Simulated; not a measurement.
# ZnCS2, r2SCAN: a self-consistent calculation at fixed positions

Program: an electronic-structure code (development build), plane waves with its own PAW datasets. The cell is a known structure type with other elements put in, at an estimated volume. It was generated, and needn't be a real material.

## Input

Lengths are in Å, energies in eV and positions fractional. Keys for the starting density, mixing and convergence are left out.

```yaml
crystal:
  lattice:
    - [1.676859, 2.904401, 0.0]
    - [-1.676859, 2.904401, 0.0]
    - [-1.676859, 0.968131, 6.54195]
  atoms:
    - { symbol: Zn, position: [0.1527, 0.6946, 0.4581] }
    - { symbol: C, position: [0.0, 0.0, 0.0] }
    - { symbol: S, position: [0.2703, 0.4594, 0.8109] }
    - { symbol: S, position: [0.7324, 0.5352, 0.1972] }
kpoints:
  mp_grid: { grid: [6, 6, 3], shift: [0.0, 0.5, 0.5] }
magnetization:
  spin_polarized: false
scf:
  occupations: { method: fermi_dirac, width: 0.0499 }
  lower_state_search: "off"
hamiltonian:
  pseudopotentials: { kind: paw }
  xc: r2scan
basis:
  ecutwfc: 500
```

## Result

- Free energy: -5384.5692 eV per cell, -1346.1423 eV per atom (its zero depends on the PAW datasets)
- Energy extrapolated to zero smearing: -5384.5686 eV per cell
- Valence electrons: 28
- k-points at the start of the run: 33
- Spin: not polarised

Electrons near each atom are the smooth valence density's integral over a sphere (radii in Å: Zn 1.40, C 1.06, S 1.32). The spheres may overlap, only waves up to 11 Å⁻¹ are summed, and the values aren't ionic charges.

| Atom | Electrons |
|---|---|
| Zn 1 | 11.11 |
| C 2 | 3.21 |
| S 3 | 5.22 |
| S 4 | 5.30 |

Long-wave Fourier components of the smooth valence density, as its integral over the cell times exp(-iG·r), in electrons:

| h k l | d, Å | Re | Im |
|---|---|---|---|
| 0 0 1 | 6.542 | -3.50 | -2.93 |
| 0 0 2 | 3.271 | 5.30 | 4.64 |
| 0 1 1 | 2.873 | 6.23 | -6.70 |
| 1 1 0 | 2.873 | 6.24 | 6.70 |
| 1 0 0 | 2.873 | 6.24 | -6.70 |
| 0 1 0 | 2.785 | -5.15 | 7.51 |
| 1 1 1 | 2.785 | -5.16 | -7.52 |
| 1 0 -1 | 2.785 | -5.16 | 7.52 |
| 0 1 2 | 2.499 | -1.01 | 4.74 |
| 1 1 -1 | 2.499 | -1.01 | -4.74 |
| 1 0 1 | 2.499 | -1.01 | 4.74 |
| 0 1 -1 | 2.335 | 0.57 | -7.24 |
| 1 1 2 | 2.335 | 0.57 | 7.24 |
| 1 0 -2 | 2.335 | 0.57 | -7.24 |

This state isn't known to be the ground state.
